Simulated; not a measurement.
# PrO3Ba, PBEsol +U with spin-orbit coupling: a self-consistent calculation at fixed positions

Program: an electronic-structure code (development build), plane waves with its own PAW datasets. The cell is a known structure type with other elements put in, at an estimated volume. It was generated, and needn't be a real material.

## Input

Lengths are in Å, energies in eV and positions fractional. Keys for the starting density, mixing and convergence are left out.

```yaml
crystal:
  lattice:
    - [4.52779495, 0.0, 0.0]
    - [0.0, 4.52779495, 0.0]
    - [0.0, 0.0, 4.52779495]
  atoms:
    - { symbol: Pr, position: [0.0, 0.0, 0.0] }
    - { symbol: O, position: [0.5, 0.0, 0.0] }
    - { symbol: O, position: [0.0, 0.5, 0.0] }
    - { symbol: O, position: [0.0, 0.0, 0.5] }
    - { symbol: Ba, position: [0.5, 0.5, 0.5] }
kpoints:
  mp_grid: { grid: [4, 4, 4], shift: [0.0, 0.0, 0.0] }
magnetization:
  noncollinear: true
  spin_orbit: true
scf:
  occupations: { method: fermi_dirac, width: 0.0222 }
hamiltonian:
  pseudopotentials: { kind: paw_fr }
  xc: pbesol
  hubbard:
    projectors: all-electron-ortho-atomic
    sites: [{ species: Pr, l: f, u_eff: 4.76 }]
basis:
  ecutwfc: 420
```

## Result

- Free energy: -14402.2600 eV per cell, -2880.4520 eV per atom (its zero depends on the PAW datasets)
- Energy extrapolated to zero smearing: -14402.2579 eV per cell
- Valence electrons: 41
- k-points at the start of the run: 36 (the crystal's symmetry wasn't imposed)
- Spin: spinor wavefunctions, with every site's spin moment under 0.01 μB

Electrons near each atom are the smooth valence density's integral over a sphere (radii in Å: Pr 1.40, O 0.95, Ba 1.40). The spheres may overlap, only waves up to 11 Å⁻¹ are summed, and the values aren't ionic charges.

| Atom | Electrons |
|---|---|
| Pr 1 | 10.58 |
| O 2 | 5.59 |
| O 3 | 5.59 |
| O 4 | 5.59 |
| Ba 5 | 7.28 |

Eigenvalues of the Hubbard occupation matrices (spin and orbital together):

- Pr 1 4f: 0.00 0.00 0.02 0.02 0.02 0.02 0.03 0.03 0.06 0.06 0.07 0.07 0.75 0.75

Long-wave Fourier components of the smooth valence density, as its integral over the cell times exp(-iG·r), in electrons:

| h k l | d, Å | Re | Im |
|---|---|---|---|
| 0 0 1 | 4.528 | 8.10 | 0.00 |
| 0 1 0 | 4.528 | 8.10 | 0.00 |
| 1 0 0 | 4.528 | 8.10 | 0.00 |
| 0 1 1 | 3.202 | 5.12 | 0.00 |
| 0 1 -1 | 3.202 | 5.12 | 0.00 |
| 1 0 1 | 3.202 | 5.12 | 0.00 |
| 1 0 -1 | 3.202 | 5.12 | 0.00 |
| 1 1 0 | 3.202 | 5.12 | 0.00 |
| 1 -1 0 | 3.202 | 5.12 | 0.00 |
| 1 1 1 | 2.614 | -10.3 | 0.00 |
| 1 1 -1 | 2.614 | -10.3 | 0.00 |
| 1 -1 1 | 2.614 | -10.3 | 0.00 |
| 1 -1 -1 | 2.614 | -10.3 | 0.00 |
| 0 0 2 | 2.264 | 15.5 | 0.00 |

A later search on this cell and these settings reached a lower state, so the state above isn't the ground state. An open f shell has many self-consistent states, and a run often ends in a higher one.
